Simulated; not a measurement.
# Sb2Tl2Ti2O, a composed functional: a self-consistent calculation at fixed positions

Program: an electronic-structure code (development build), plane waves with its own PAW datasets. The cell is a known structure type with other elements put in, then strained and with its atoms displaced. It was generated, and needn't be a real material.

## Input

Lengths are in Å, energies in eV and positions fractional. Keys for the starting density, mixing and convergence are left out.

```yaml
crystal:
  lattice:
    - [0.044714, 4.273216, 0.022691]
    - [4.130038, 0.044714, 0.1231]
    - [1.841955, 2.113725, -8.622414]
  atoms:
    - { symbol: Sb, position: [0.107596, 0.113741, 0.758084] }
    - { symbol: Sb, position: [0.933438, 0.87834, 0.231221] }
    - { symbol: Tl, position: [0.326151, 0.329483, 0.368519] }
    - { symbol: Tl, position: [0.708685, 0.686415, 0.65504] }
    - { symbol: Ti, position: [0.502759, 0.006018, 0.012515] }
    - { symbol: Ti, position: [0.980091, 0.48897, 0.989908] }
    - { symbol: O, position: [0.505357, 0.522721, 0.015181] }
kpoints:
  mp_grid: { grid: [4, 5, 2], shift: [0.0, 0.0, 0.5] }
magnetization:
  spin_polarized: false
scf:
  occupations: { method: fermi_dirac }
  lower_state_search: "off"
hamiltonian:
  pseudopotentials: { kind: paw }
  xc:
    exchange: { pbe: { weight: 1.0, kappa: 0.981, mu: 0.2218 } }
    correlation: pbe
basis:
  ecutwfc: 420
```

## Result

- Free energy: -41460.4800 eV per cell, -5922.9257 eV per atom (its zero depends on the PAW datasets)
- Energy extrapolated to zero smearing: -41460.4021 eV per cell
- Valence electrons: 86
- k-points at the start of the run: 20
- Spin: not polarised

Electrons near each atom are the smooth valence density's integral over a sphere (radii in Å: Sb 1.40, Tl 1.40, Ti 1.40, O 0.95). The spheres may overlap, only waves up to 11 Å⁻¹ are summed, and the values aren't ionic charges.

| Atom | Electrons |
|---|---|
| Sb 1 | 13.24 |
| Sb 2 | 13.23 |
| Tl 3 | 11.26 |
| Tl 4 | 11.31 |
| Ti 5 | 11.05 |
| Ti 6 | 11.00 |
| O 7 | 5.70 |

Long-wave Fourier components of the smooth valence density, as its integral over the cell times exp(-iG·r), in electrons:

| h k l | d, Å | Re | Im |
|---|---|---|---|
| 0 0 1 | 8.684 | 15.6 | 0.44 |
| 0 0 2 | 4.342 | -3.31 | -2.17 |
| 1 0 0 | 4.158 | 7.17 | -0.25 |
| 1 0 1 | 4.139 | -1.10 | 3.63 |
| 0 1 0 | 4.066 | 3.48 | 0.56 |
| 0 1 1 | 3.962 | 3.45 | 0.85 |
| 0 1 -1 | 3.455 | -1.35 | 0.97 |
| 1 0 -1 | 3.453 | 1.72 | 0.61 |
| 1 0 2 | 3.422 | -4.54 | 1.46 |
| 0 1 2 | 3.271 | -1.55 | -5.48 |
| 1 1 1 | 2.999 | 20.9 | -6.52 |
| 1 -1 0 | 2.937 | 20.5 | -3.49 |
| 0 0 3 | 2.895 | 25.4 | -4.63 |
| 1 1 0 | 2.878 | -13.8 | -0.86 |

This state isn't known to be the ground state.
